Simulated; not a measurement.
# F8Zn2Sr2, r2SCAN: a self-consistent calculation at fixed positions

Program: an electronic-structure code (development build), plane waves with its own PAW datasets. The cell is strained, with displaced atoms. It was generated, and needn't be a real material.

## Input

Lengths are in Å, energies in eV and positions fractional. Keys for the starting density, mixing and convergence are left out.

```yaml
crystal:
  lattice:
    - [0.062893, 5.450302, -0.075497]
    - [5.423244, 0.062893, -0.073271]
    - [2.821457, 2.837368, -5.931161]
  atoms:
    - { symbol: F, position: [0.217193, 0.311667, 0.837435] }
    - { symbol: F, position: [0.069542, 0.183096, 0.351827] }
    - { symbol: F, position: [0.907196, 0.850102, 0.847068] }
    - { symbol: F, position: [0.603354, 0.488917, 0.304437] }
    - { symbol: F, position: [0.546349, 0.941924, 0.641375] }
    - { symbol: F, position: [0.673542, 0.055495, 0.180633] }
    - { symbol: F, position: [0.791664, 0.432047, 0.678916] }
    - { symbol: F, position: [0.13849, 0.730796, 0.182252] }
    - { symbol: Zn, position: [0.012018, 0.02296, 0.987856] }
    - { symbol: Zn, position: [0.763206, 0.244541, 0.482932] }
    - { symbol: Sr, position: [0.506431, 0.483951, 0.000844] }
    - { symbol: Sr, position: [0.254034, 0.750382, 0.506702] }
kpoints:
  mp_grid: { grid: [4, 4, 3], shift: [0.5, 0.5, 0.0] }
magnetization:
  spin_polarized: false
scf:
  occupations: { method: fermi_dirac, width: 0.0428 }
  lower_state_search: "off"
hamiltonian:
  pseudopotentials: { kind: paw }
  xc: r2scan
basis:
  ecutwfc: 500
```

## Result

- Free energy: -20254.5617 eV per cell, -1687.8801 eV per atom (its zero depends on the PAW datasets)
- Energy extrapolated to zero smearing: -20254.5617 eV per cell
- Valence electrons: 100
- k-points at the start of the run: 24
- Spin: not polarised

Electrons near each atom are the smooth valence density's integral over a sphere (radii in Å: F 0.96, Zn 1.40, Sr 1.40). The spheres may overlap, only waves up to 11 Å⁻¹ are summed, and the values aren't ionic charges.

| Atom | Electrons |
|---|---|
| F 1 | 6.90 |
| F 2 | 6.88 |
| F 3 | 6.76 |
| F 4 | 6.76 |
| F 5 | 6.84 |
| F 6 | 6.78 |
| F 7 | 6.75 |
| F 8 | 6.74 |
| Zn 9 | 13.06 |
| Zn 10 | 13.16 |
| Sr 11 | 8.03 |
| Sr 12 | 7.97 |

Long-wave Fourier components of the smooth valence density, as the integral over the cell of the density times exp(-iG·r), in electrons:

| h k l | d, Å | Re | Im |
|---|---|---|---|
| 0 0 1 | 5.854 | -0.39 | -1.49 |
| 1 0 1 | 4.991 | 7.04 | -5.89 |
| 0 1 1 | 4.969 | 4.00 | 6.28 |
| 1 0 0 | 4.889 | 7.84 | 10.1 |
| 0 1 0 | 4.870 | 6.39 | -8.48 |
| 1 1 1 | 3.887 | 1.54 | -1.53 |
| 1 -1 0 | 3.800 | 1.66 | 2.01 |
| 1 1 2 | 3.297 | 28.8 | 0.06 |
| 1 0 2 | 3.214 | 9.93 | 10.9 |
| 0 1 2 | 3.208 | 17.6 | -7.44 |
| 1 -1 1 | 3.188 | 29.6 | 1.99 |
| 1 -1 -1 | 3.187 | 28.8 | -5.25 |
| 1 1 0 | 3.182 | 24.7 | -0.44 |
| 1 0 -1 | 3.132 | 8.96 | -9.73 |

This state isn't known to be the ground state.
